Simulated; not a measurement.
# O4Zr2, a composed functional: a self-consistent calculation at fixed positions

Program: an electronic-structure code (development build), plane waves with its own PAW datasets. The cell is strained, with displaced atoms. It was generated, and needn't be a real material.

## Input

Lengths are in Å, energies in eV and positions fractional. Keys for the starting density, mixing and convergence are left out.

```yaml
crystal:
  lattice:
    - [3.74122366, -0.02293299, -0.06789368]
    - [-0.02293299, 3.59377673, -0.05269062]
    - [-0.09795353, -0.07601934, 5.40176664]
  atoms:
    - { symbol: O, position: [0.02161937, 0.51241051, 0.04935817] }
    - { symbol: O, position: [0.01641234, 0.46355585, 0.53435002] }
    - { symbol: O, position: [0.5187462, 0.02161451, 0.46275463] }
    - { symbol: O, position: [0.51363633, 0.99932697, 0.95459648] }
    - { symbol: Zr, position: [0.97897742, 0.98473272, 0.9842637] }
    - { symbol: Zr, position: [0.49646753, 0.50785229, 0.50967769] }
kpoints:
  mp_grid: { grid: [5, 5, 4], shift: [0.0, 0.0, 0.0] }
magnetization:
  spin_polarized: false
scf:
  occupations: { method: gaussian, width: 0.0494 }
  lower_state_search: "off"
hamiltonian:
  pseudopotentials: { kind: paw }
  xc: { exchange: { b88: 0.49, pbe: 0.51 }, correlation: vwn5 }
basis:
  ecutwfc: 420
```

## Result

- Free energy: -10778.0414 eV per cell, -1796.3402 eV per atom (its zero depends on the PAW datasets)
- Energy extrapolated to zero smearing: -10778.0414 eV per cell
- Valence electrons: 48
- k-points at the start of the run: 51
- Spin: not polarised

Electrons near each atom are the smooth valence density's integral over a sphere (radii in Å: O 0.95, Zr 1.40). The spheres may overlap, only waves up to 11 Å⁻¹ are summed, and the values aren't ionic charges.

| Atom | Electrons |
|---|---|
| O 1 | 6.02 |
| O 2 | 5.96 |
| O 3 | 6.05 |
| O 4 | 5.99 |
| Zr 5 | 11.71 |
| Zr 6 | 11.63 |

Long-wave Fourier components of the smooth valence density, as its integral over the cell times exp(-iG·r), in electrons:

| h k l | d, Å | Re | Im |
|---|---|---|---|
| 0 0 1 | 5.397 | -0.26 | 1.23 |
| 1 0 0 | 3.739 | -0.07 | 0.61 |
| 0 1 0 | 3.592 | 0.09 | -0.39 |
| 1 0 -1 | 3.128 | 12.4 | 1.11 |
| 0 1 -1 | 3.031 | 11.7 | 1.37 |
| 1 0 1 | 3.022 | 11.7 | 0.25 |
| 0 1 1 | 2.951 | 11.7 | 3.12 |
| 0 0 2 | 2.699 | 25.7 | 0.37 |
| 1 -1 0 | 2.608 | -6.57 | 2.45 |
| 1 1 0 | 2.574 | -6.63 | 2.73 |
| 1 1 -1 | 2.366 | -0.40 | 0.90 |
| 1 -1 -1 | 2.352 | 0.34 | -1.66 |
| 1 -1 1 | 2.344 | -0.41 | 0.16 |
| 1 1 1 | 2.283 | 0.37 | 2.40 |

This state isn't known to be the ground state.
